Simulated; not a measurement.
# PbTl3, revPBE: a self-consistent calculation at fixed positions

Program: an electronic-structure code (development build), plane waves with its own PAW datasets. The cell is a known structure type with other elements put in, at an estimated volume. It was generated, and needn't be a real material.

## Input

Lengths are in Å, energies in eV and positions fractional. Keys for the starting density, mixing and convergence are left out.

```yaml
crystal:
  lattice:
    - [4.795466, 0.0, 0.0]
    - [0.0, 4.795466, 0.0]
    - [0.0, 0.0, 4.795466]
  atoms:
    - { symbol: Pb, position: [0.0, 0.0, 0.0] }
    - { symbol: Tl, position: [0.0, 0.5, 0.5] }
    - { symbol: Tl, position: [0.5, 0.0, 0.5] }
    - { symbol: Tl, position: [0.5, 0.5, 0.0] }
kpoints:
  mp_grid: { grid: [4, 4, 4], shift: [0.0, 0.0, 0.0] }
magnetization:
  spin_polarized: false
scf:
  occupations: { method: fermi_dirac }
  lower_state_search: "off"
hamiltonian:
  pseudopotentials: { kind: paw }
  xc: revpbe
basis:
  ecutwfc: 420
```

## Result

- Free energy: -46281.0671 eV per cell, -11570.2668 eV per atom (its zero depends on the PAW datasets)
- Energy extrapolated to zero smearing: -46281.0109 eV per cell
- Valence electrons: 53
- k-points at the start of the run: 10
- Spin: not polarised

Electrons near each atom are the smooth valence density's integral over a sphere (radii in Å: Pb 1.40, Tl 1.40). The spheres may overlap, only waves up to 11 Å⁻¹ are summed, and the values aren't ionic charges.

| Atom | Electrons |
|---|---|
| Pb 1 | 12.00 |
| Tl 2 | 11.27 |
| Tl 3 | 11.27 |
| Tl 4 | 11.27 |

Long-wave Fourier components of the smooth valence density, as its integral over the cell times exp(-iG·r), in electrons:

| h k l | d, Å | Re | Im |
|---|---|---|---|
| 0 0 1 | 4.795 | 0.77 | 0.00 |
| 0 1 0 | 4.795 | 0.77 | 0.00 |
| 1 0 0 | 4.795 | 0.77 | 0.00 |
| 0 1 1 | 3.391 | 0.58 | 0.00 |
| 0 1 -1 | 3.391 | 0.58 | 0.00 |
| 1 0 1 | 3.391 | 0.58 | 0.00 |
| 1 0 -1 | 3.391 | 0.58 | 0.00 |
| 1 1 0 | 3.391 | 0.58 | 0.00 |
| 1 -1 0 | 3.391 | 0.58 | 0.00 |
| 1 1 1 | 2.769 | 25.7 | 0.00 |
| 1 1 -1 | 2.769 | 25.7 | 0.00 |
| 1 -1 1 | 2.769 | 25.7 | 0.00 |
| 1 -1 -1 | 2.769 | 25.7 | 0.00 |
| 0 0 2 | 2.398 | 21.2 | 0.00 |

This state isn't known to be the ground state.
